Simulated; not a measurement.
# Na2Sn4As4, a composed functional: a self-consistent calculation at fixed positions

Program: an electronic-structure code (development build), plane waves with its own PAW datasets. The cell is strained, with displaced atoms. It was generated, and needn't be a real material.

## Input

Lengths are in Å, energies in eV and positions fractional. Keys for the starting density, mixing and convergence are left out.

```yaml
crystal:
  lattice:
    - [6.028244, 3.468748, -0.105855]
    - [-1.950232, 3.366241, 0.016022]
    - [1.869562, 1.117961, 9.005482]
  atoms:
    - { symbol: Na, position: [0.966818, 0.969219, 0.96018] }
    - { symbol: Na, position: [0.519716, 0.447398, 0.975609] }
    - { symbol: Sn, position: [0.287577, 0.539319, 0.623623] }
    - { symbol: Sn, position: [0.766893, 0.095059, 0.588946] }
    - { symbol: Sn, position: [0.156863, 0.966783, 0.398751] }
    - { symbol: Sn, position: [0.705296, 0.496369, 0.349996] }
    - { symbol: As, position: [0.075951, 0.5703, 0.252527] }
    - { symbol: As, position: [0.642967, 0.021744, 0.188147] }
    - { symbol: As, position: [0.387297, 0.916321, 0.796902] }
    - { symbol: As, position: [0.93999, 0.482306, 0.756464] }
kpoints:
  mp_grid: { grid: [3, 5, 2], shift: [0.5, 0.0, 0.0] }
magnetization:
  spin_polarized: false
scf:
  occupations: { method: fermi_dirac }
  lower_state_search: "off"
hamiltonian:
  pseudopotentials: { kind: paw }
  xc: { exchange: r2scan, correlation: pbe }
basis:
  ecutwfc: 500
```

## Result

- Free energy: -46585.8079 eV per cell, -4658.5808 eV per atom (its zero depends on the PAW datasets)
- Energy extrapolated to zero smearing: -46585.7476 eV per cell
- Valence electrons: 134
- k-points at the start of the run: 16
- Spin: not polarised

Electrons near each atom are the smooth valence density's integral over a sphere (radii in Å: Na 1.40, Sn 1.40, As 1.40). The spheres may overlap, only waves up to 11 Å⁻¹ are summed, and the values aren't ionic charges.

| Atom | Electrons |
|---|---|
| Na 1 | 8.36 |
| Na 2 | 8.27 |
| Sn 3 | 12.36 |
| Sn 4 | 12.18 |
| Sn 5 | 12.43 |
| Sn 6 | 12.39 |
| As 7 | 14.43 |
| As 8 | 14.20 |
| As 9 | 14.16 |
| As 10 | 14.21 |

Long-wave Fourier components of the smooth valence density, as the integral over the cell of the density times exp(-iG·r), in electrons:

| h k l | d, Å | Re | Im |
|---|---|---|---|
| 0 0 1 | 9.037 | -11.7 | 1.63 |
| 1 0 0 | 6.785 | 7.67 | 5.13 |
| 1 0 1 | 6.111 | 3.11 | 0.65 |
| 1 0 -1 | 4.929 | -18.9 | 6.69 |
| 0 0 2 | 4.519 | -25.3 | 5.63 |
| 1 0 2 | 4.213 | 1.16 | 8.67 |
| 0 1 0 | 3.890 | -1.74 | 5.70 |
| 0 1 1 | 3.584 | 6.35 | -0.06 |
| 0 1 -1 | 3.563 | 3.62 | 2.79 |
| 2 0 1 | 3.435 | -16.7 | 11.8 |
| 1 0 -2 | 3.429 | -13.1 | -4.32 |
| 2 0 0 | 3.393 | -1.16 | -7.12 |
| 1 -1 0 | 3.382 | -25.5 | 0.03 |
| 1 1 0 | 3.368 | 6.69 | 6.72 |

This state isn't known to be the ground state.
